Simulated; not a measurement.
# BiNiSi6, PBE with spin-orbit coupling: a self-consistent calculation at fixed positions

Program: an electronic-structure code (development build), plane waves with its own PAW datasets. The cell is a known structure type with other elements put in, then strained and with its atoms displaced. It was generated, and needn't be a real material.

## Input

Lengths are in Å, energies in eV and positions fractional. Keys for the starting density, mixing and convergence are left out.

```yaml
crystal:
  lattice:
    - [3.056279, 4.738581, -0.017176]
    - [-3.128701, 4.780394, -0.055494]
    - [0.058462, -3.210569, 5.113518]
  atoms:
    - { symbol: Bi, position: [0.491423, 0.488094, 0.491104] }
    - { symbol: Ni, position: [0.99764, 0.991028, 0.989917], spin: 2, spin_axis: [0.00968, -0.53171, 0.84687] }
    - { symbol: Si, position: [0.250439, 0.605691, 0.771094] }
    - { symbol: Si, position: [0.908056, 0.233892, 0.770318] }
    - { symbol: Si, position: [0.594043, 0.910886, 0.755203] }
    - { symbol: Si, position: [0.74741, 0.393325, 0.225249] }
    - { symbol: Si, position: [0.097199, 0.771318, 0.24524] }
    - { symbol: Si, position: [0.383694, 0.116641, 0.240653] }
kpoints:
  mp_grid: { grid: [4, 4, 4], shift: [0.5, 0.5, 0.5] }
magnetization:
  noncollinear: true
  spin_orbit: true
scf:
  occupations: { method: fermi_dirac }
hamiltonian:
  pseudopotentials: { kind: paw_fr }
  xc: pbe
basis:
  ecutwfc: 420
```

## Result

- Free energy: -22080.1817 eV per cell, -2760.0227 eV per atom (its zero depends on the PAW datasets)
- Energy extrapolated to zero smearing: -22080.1057 eV per cell
- Valence electrons: 57
- k-points at the start of the run: 64
- Spin: spinor wavefunctions, with every site's spin moment under 0.01 μB

Electrons near each atom are the smooth valence density's integral over a sphere (radii in Å: Bi 1.40, Ni 1.38, Si 1.40). The spheres may overlap, only waves up to 11 Å⁻¹ are summed, and the values aren't ionic charges.

| Atom | Electrons |
|---|---|
| Bi 1 | 13.88 |
| Ni 2 | 18.66 |
| Si 3 | 3.31 |
| Si 4 | 3.29 |
| Si 5 | 3.37 |
| Si 6 | 3.24 |
| Si 7 | 3.25 |
| Si 8 | 3.72 |

Long-wave Fourier components of the smooth valence density, as its integral over the cell times exp(-iG·r), in electrons:

| h k l | d, Å | Re | Im |
|---|---|---|---|
| 0 0 1 | 5.089 | 5.94 | 0.36 |
| 0 1 0 | 4.910 | 5.35 | -0.30 |
| 1 0 0 | 4.886 | 4.86 | -0.71 |
| 1 1 -1 | 4.562 | 5.49 | -0.74 |
| 0 1 -1 | 4.347 | 26.9 | -0.33 |
| 1 0 -1 | 4.265 | 26.8 | -0.55 |
| 1 1 0 | 4.011 | 26.2 | 2.40 |
| 1 -1 0 | 3.092 | 19.1 | -0.88 |
| 1 0 1 | 3.071 | 21.5 | 2.00 |
| 0 1 1 | 3.053 | 20.9 | 2.62 |
| 1 1 -2 | 2.999 | 21.3 | -0.81 |
| 1 2 -1 | 2.839 | 17.6 | 2.07 |
| 2 1 -1 | 2.807 | 18.4 | 1.20 |
| 1 -1 1 | 2.658 | 2.29 | -0.13 |

This state isn't known to be the ground state.
